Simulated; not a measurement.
# Cd2Cr4O8, BLYP: a self-consistent calculation at fixed positions

Program: an electronic-structure code (development build), plane waves with its own PAW datasets. The cell matches entry 9012440 of the Crystallography Open Database, at 1.046 times its volume per atom.

## Input

Lengths are in Å, energies in eV and positions fractional. Keys for the starting density, mixing and convergence are left out.

```yaml
crystal:
  lattice:
    - [0.0, 4.34760523, 4.34760523]
    - [4.34760523, 0.0, 4.34760523]
    - [4.34760523, 4.34760523, 0.0]
  atoms:
    - { symbol: Cd, position: [0.0, 0.0, 0.0] }
    - { symbol: Cd, position: [0.25, 0.25, 0.25] }
    - { symbol: Cr, position: [0.625, 0.625, 0.625] }
    - { symbol: Cr, position: [0.125, 0.625, 0.625] }
    - { symbol: Cr, position: [0.625, 0.625, 0.125] }
    - { symbol: Cr, position: [0.625, 0.125, 0.625] }
    - { symbol: O, position: [0.385, 0.385, 0.385] }
    - { symbol: O, position: [0.405, 0.865, 0.865] }
    - { symbol: O, position: [0.385, 0.385, 0.845] }
    - { symbol: O, position: [0.865, 0.405, 0.865] }
    - { symbol: O, position: [0.845, 0.385, 0.385] }
    - { symbol: O, position: [0.865, 0.865, 0.865] }
    - { symbol: O, position: [0.385, 0.845, 0.385] }
    - { symbol: O, position: [0.865, 0.865, 0.405] }
kpoints:
  mp_grid: { grid: [4, 4, 4], shift: [0.0, 0.0, 0.0] }
magnetization:
  spin_polarized: false
scf:
  occupations: { method: fermi_dirac }
  lower_state_search: "off"
hamiltonian:
  pseudopotentials: { kind: paw }
  xc: blyp
basis:
  ecutwfc: 420
```

## Result

- Free energy: -34632.3581 eV per cell, -2473.7399 eV per atom (its zero depends on the PAW datasets)
- Energy extrapolated to zero smearing: -34631.9720 eV per cell
- Valence electrons: 144
- k-points at the start of the run: 8
- Spin: not polarised

Electrons near each atom are the smooth valence density's integral over a sphere (radii in Å: Cd 1.40, Cr 1.40, O 0.95). The spheres may overlap, only waves up to 11 Å⁻¹ are summed, and the values aren't ionic charges.

| Atom | Electrons |
|---|---|
| Cd 1 | 19.23 |
| Cd 2 | 19.23 |
| Cr 3 | 13.51 |
| Cr 4 | 13.51 |
| Cr 5 | 13.51 |
| Cr 6 | 13.51 |
| O 7 | 5.69 |
| O 8 | 5.69 |
| O 9 | 5.69 |
| O 10 | 5.69 |
| O 11 | 5.69 |
| O 12 | 5.69 |
| O 13 | 5.69 |
| O 14 | 5.69 |

Long-wave Fourier components of the smooth valence density, as its integral over the cell times exp(-iG·r), in electrons:

| h k l | d, Å | Re | Im |
|---|---|---|---|
| 0 0 1 | 5.020 | -2.54 | 2.54 |
| 0 1 0 | 5.020 | -2.54 | 2.54 |
| 1 0 0 | 5.020 | -2.54 | 2.54 |
| 1 1 1 | 5.020 | -2.54 | -2.54 |
| 0 1 -1 | 3.074 | 27.9 | 0.00 |
| 1 0 -1 | 3.074 | 27.9 | 0.00 |
| 1 1 2 | 3.074 | 27.9 | 0.00 |
| 1 2 1 | 3.074 | 27.9 | 0.00 |
| 1 -1 0 | 3.074 | 27.9 | 0.00 |
| 2 1 1 | 3.074 | 27.9 | 0.00 |
| 1 1 -1 | 2.622 | 23.5 | -23.5 |
| 1 2 0 | 2.622 | 23.5 | 23.5 |
| 2 1 0 | 2.622 | 23.5 | 23.5 |
| 2 2 1 | 2.622 | 23.5 | -23.5 |

This state isn't known to be the ground state.
